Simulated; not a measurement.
# Cs2Er2Mn2Se6, r2SCAN: a self-consistent calculation at fixed positions

Program: an electronic-structure code (development build), plane waves with its own PAW datasets. The cell is a known structure type with other elements put in, then strained and with its atoms displaced. It was generated, and needn't be a real material.

## Input

Lengths are in Å, energies in eV and positions fractional. Keys for the starting density, mixing and convergence are left out.

```yaml
crystal:
  lattice:
    - [4.070466, 0.049883, 0.032744]
    - [1.942422, -7.976922, -0.008991]
    - [-0.086107, -0.035847, -10.978731]
  atoms:
    - { symbol: Cs, position: [0.745017, 0.514368, 0.750312] }
    - { symbol: Cs, position: [0.251523, 0.467458, 0.247301] }
    - { symbol: Er, position: [0.973557, 0.006227, 0.986306] }
    - { symbol: Er, position: [0.968909, 0.01457, 0.496759] }
    - { symbol: Mn, position: [0.436914, 0.085479, 0.735335] }
    - { symbol: Mn, position: [0.570997, 0.901446, 0.267394] }
    - { symbol: Se, position: [0.374804, 0.242252, 0.954846] }
    - { symbol: Se, position: [0.611384, 0.761724, 0.452903] }
    - { symbol: Se, position: [0.633764, 0.742019, 0.048764] }
    - { symbol: Se, position: [0.393065, 0.249995, 0.555334] }
    - { symbol: Se, position: [0.011586, 0.880564, 0.746631] }
    - { symbol: Se, position: [0.910973, 0.129157, 0.244319] }
kpoints:
  mp_grid: { grid: [5, 3, 2], shift: [0.5, 0.0, 0.5] }
magnetization:
  spin_polarized: false
scf:
  occupations: { method: fermi_dirac }
  lower_state_search: standard
hamiltonian:
  pseudopotentials: { kind: paw }
  xc: r2scan
basis:
  ecutwfc: 500
```

## Result

- Free energy: -76253.6106 eV per cell, -6354.4676 eV per atom (its zero depends on the PAW datasets)
- Energy extrapolated to zero smearing: -76253.1722 eV per cell
- Valence electrons: 188
- k-points at the start of the run: 15
- Spin: not polarised

Electrons near each atom are the smooth valence density's integral over a sphere (radii in Å: Cs 1.40, Er 1.40, Mn 1.40, Se 1.40). The spheres may overlap, only waves up to 11 Å⁻¹ are summed, and the values aren't ionic charges.

| Atom | Electrons |
|---|---|
| Cs 1 | 6.70 |
| Cs 2 | 6.70 |
| Er 3 | 19.90 |
| Er 4 | 19.92 |
| Mn 5 | 14.20 |
| Mn 6 | 14.15 |
| Se 7 | 15.06 |
| Se 8 | 15.13 |
| Se 9 | 14.97 |
| Se 10 | 15.15 |
| Se 11 | 15.08 |
| Se 12 | 15.03 |

Long-wave Fourier components of the smooth valence density, as its integral over the cell times exp(-iG·r), in electrons:

| h k l | d, Å | Re | Im |
|---|---|---|---|
| 0 0 1 | 10.977 | -2.29 | 1.83 |
| 0 1 0 | 8.000 | 71.9 | -3.23 |
| 0 1 1 | 6.484 | 6.66 | 2.46 |
| 0 1 -1 | 6.447 | -13.4 | -2.62 |
| 0 0 2 | 5.489 | 17.3 | 0.94 |
| 0 1 2 | 4.539 | 3.02 | 2.95 |
| 0 1 -2 | 4.513 | 10.9 | -5.83 |
| 0 2 0 | 4.000 | 1.30 | -3.29 |
| 1 0 0 | 3.966 | -2.55 | 13.2 |
| 1 1 0 | 3.921 | -4.35 | 8.68 |
| 0 2 1 | 3.766 | -1.70 | 0.92 |
| 0 2 -1 | 3.751 | -0.29 | -7.56 |
| 1 0 -1 | 3.751 | -14.2 | -2.48 |
| 1 0 1 | 3.710 | 22.5 | 1.60 |

This state isn't known to be the ground state.
